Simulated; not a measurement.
# N8As8, r2SCAN: a self-consistent calculation at fixed positions

Program: an electronic-structure code (development build), plane waves with its own PAW datasets. The cell is a known structure type with other elements put in, then strained and with its atoms displaced. It was generated, and needn't be a real material.

## Input

Lengths are in Å, energies in eV and positions fractional. Keys for the starting density, mixing and convergence are left out.

```yaml
crystal:
  lattice:
    - [4.620687, 4.665115, -0.001939]
    - [4.625447, -4.669835, 0.001977]
    - [1.594, 0.001702, -5.986432]
  atoms:
    - { symbol: "N", position: [0.398837, 0.01604, 0.770869] }
    - { symbol: "N", position: [0.999206, 0.610378, 0.73001] }
    - { symbol: "N", position: [0.591222, 0.017821, 0.236694] }
    - { symbol: "N", position: [0.989213, 0.416594, 0.265116] }
    - { symbol: "N", position: [0.980047, 0.997002, 0.750976] }
    - { symbol: "N", position: [0.005826, 0.981915, 0.243326] }
    - { symbol: "N", position: [0.415817, 0.595718, 0.753724] }
    - { symbol: "N", position: [0.590139, 0.401351, 0.231398] }
    - { symbol: As, position: [0.222058, 0.042679, 0.587538] }
    - { symbol: As, position: [0.966282, 0.765001, 0.906515] }
    - { symbol: As, position: [0.7611, 0.951226, 0.423173] }
    - { symbol: As, position: [0.03421, 0.240652, 0.087978] }
    - { symbol: As, position: [0.353165, 0.77239, 0.932545] }
    - { symbol: As, position: [0.238777, 0.650546, 0.52985] }
    - { symbol: As, position: [0.648502, 0.236273, 0.089644] }
    - { symbol: As, position: [0.764787, 0.375309, 0.443806] }
kpoints:
  mp_grid: { grid: [3, 3, 3], shift: [0.0, 0.5, 0.5] }
magnetization:
  spin_polarized: false
scf:
  occupations: { method: gaussian, width: 0.0349 }
  lower_state_search: "off"
hamiltonian:
  pseudopotentials: { kind: paw }
  xc: r2scan
basis:
  ecutwfc: 500
```

## Result

- Free energy: -41973.7585 eV per cell, -2623.3599 eV per atom (its zero depends on the PAW datasets)
- Energy extrapolated to zero smearing: -41973.7553 eV per cell
- Valence electrons: 160
- k-points at the start of the run: 14
- Spin: not polarised

Electrons near each atom are the smooth valence density's integral over a sphere (radii in Å: N 1.02, As 1.40). The spheres may overlap, only waves up to 11 Å⁻¹ are summed, and the values aren't ionic charges.

| Atom | Electrons |
|---|---|
| N 1 | 5.12 |
| N 2 | 5.25 |
| N 3 | 5.42 |
| N 4 | 5.25 |
| N 5 | 5.31 |
| N 6 | 5.04 |
| N 7 | 4.89 |
| N 8 | 5.38 |
| As 9 | 15.04 |
| As 10 | 15.71 |
| As 11 | 14.86 |
| As 12 | 14.94 |
| As 13 | 15.05 |
| As 14 | 14.38 |
| As 15 | 16.34 |
| As 16 | 14.83 |

Long-wave Fourier components of the smooth valence density, as its integral over the cell times exp(-iG·r), in electrons:

| h k l | d, Å | Re | Im |
|---|---|---|---|
| 0 1 0 | 6.459 | 16.7 | 1.99 |
| 1 0 0 | 6.451 | 18.5 | 0.82 |
| 0 0 1 | 5.986 | -1.97 | -2.53 |
| 1 0 1 | 4.863 | 35.0 | 1.20 |
| 0 1 1 | 4.863 | -35.7 | 1.07 |
| 1 -1 0 | 4.668 | -26.5 | -3.57 |
| 1 1 0 | 4.467 | 30.5 | -0.64 |
| 1 1 1 | 4.125 | 2.56 | -1.79 |
| 0 1 -1 | 4.033 | 33.5 | -5.04 |
| 1 0 -1 | 4.030 | -30.9 | -2.23 |
| 1 -1 1 | 3.682 | 11.5 | 4.81 |
| 1 -1 -1 | 3.679 | -14.6 | -4.30 |
| 0 2 0 | 3.229 | -7.30 | 2.14 |
| 2 0 0 | 3.225 | -7.18 | -0.51 |

This state isn't known to be the ground state.
